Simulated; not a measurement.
# V4O4H4F4, r2SCAN: a self-consistent calculation at fixed positions

Program: an electronic-structure code (development build), plane waves with its own PAW datasets. The cell is a known structure type with other elements put in, at an estimated volume. It was generated, and needn't be a real material.

## Input

Lengths are in Å, energies in eV and positions fractional. Keys for the starting density, mixing and convergence are left out.

```yaml
crystal:
  lattice:
    - [10.27326648, 0.0, 0.0]
    - [0.0, 3.12627536, 0.0]
    - [0.0, 0.0, 4.73737366]
  atoms:
    - { symbol: V, position: [0.13816, 0.75, 0.5313] }
    - { symbol: V, position: [0.36184, 0.25, 0.0313] }
    - { symbol: V, position: [0.63816, 0.75, 0.9687] }
    - { symbol: V, position: [0.86184, 0.25, 0.4687] }
    - { symbol: O, position: [0.449, 0.75, 0.787] }
    - { symbol: O, position: [0.051, 0.25, 0.287] }
    - { symbol: O, position: [0.949, 0.75, 0.713] }
    - { symbol: O, position: [0.551, 0.25, 0.213] }
    - { symbol: H, position: [0.9394, 0.75, 0.9029] }
    - { symbol: H, position: [0.5606, 0.25, 0.4029] }
    - { symbol: H, position: [0.4394, 0.75, 0.5971] }
    - { symbol: H, position: [0.0606, 0.25, 0.0971] }
    - { symbol: F, position: [0.204, 0.25, 0.774] }
    - { symbol: F, position: [0.296, 0.75, 0.274] }
    - { symbol: F, position: [0.704, 0.25, 0.726] }
    - { symbol: F, position: [0.796, 0.75, 0.226] }
kpoints:
  mp_grid: { grid: [2, 6, 4], shift: [0.5, 0.0, 0.5] }
magnetization:
  spin_polarized: false
scf:
  occupations: { method: cold, width: 0.2208 }
  lower_state_search: "off"
hamiltonian:
  pseudopotentials: { kind: paw }
  xc: r2scan
basis:
  ecutwfc: 500
```

## Result

- Free energy: -17247.3446 eV per cell, -1077.9590 eV per atom (its zero depends on the PAW datasets)
- Energy extrapolated to zero smearing: -17247.3192 eV per cell
- Valence electrons: 108
- k-points at the start of the run: 8
- Spin: not polarised

Electrons near each atom are the smooth valence density's integral over a sphere (radii in Å: V 1.40, O 0.95, H 0.66, F 0.96). The spheres may overlap, only waves up to 11 Å⁻¹ are summed, and the values aren't ionic charges.

| Atom | Electrons |
|---|---|
| V 1 | 12.36 |
| V 2 | 12.36 |
| V 3 | 12.36 |
| V 4 | 12.36 |
| O 5 | 5.97 |
| O 6 | 5.97 |
| O 7 | 5.97 |
| O 8 | 5.97 |
| H 9 | 1.24 |
| H 10 | 1.24 |
| H 11 | 1.24 |
| H 12 | 1.24 |
| F 13 | 6.80 |
| F 14 | 6.80 |
| F 15 | 6.80 |
| F 16 | 6.80 |

Long-wave Fourier components of the smooth valence density, as its integral over the cell times exp(-iG·r), in electrons:

| h k l | d, Å | Re | Im |
|---|---|---|---|
| 2 0 0 | 5.137 | -8.82 | 0.00 |
| 1 0 1 | 4.302 | -27.3 | 0.00 |
| 1 0 -1 | 4.302 | -27.3 | 0.00 |
| 2 0 1 | 3.482 | 7.20 | 0.00 |
| 2 0 -1 | 3.482 | -7.20 | 0.00 |
| 3 0 1 | 2.775 | 22.6 | 0.00 |
| 3 0 -1 | 2.775 | 22.6 | 0.00 |
| 2 1 0 | 2.671 | 7.96 | 0.00 |
| 2 -1 0 | 2.671 | -7.96 | 0.00 |
| 0 1 1 | 2.609 | -2.96 | 0.00 |
| 0 1 -1 | 2.609 | 2.96 | 0.00 |
| 4 0 0 | 2.568 | -15.6 | 0.00 |
| 1 1 1 | 2.529 | -24.2 | 0.00 |
| 1 1 -1 | 2.529 | -24.2 | 0.00 |

This state isn't known to be the ground state.
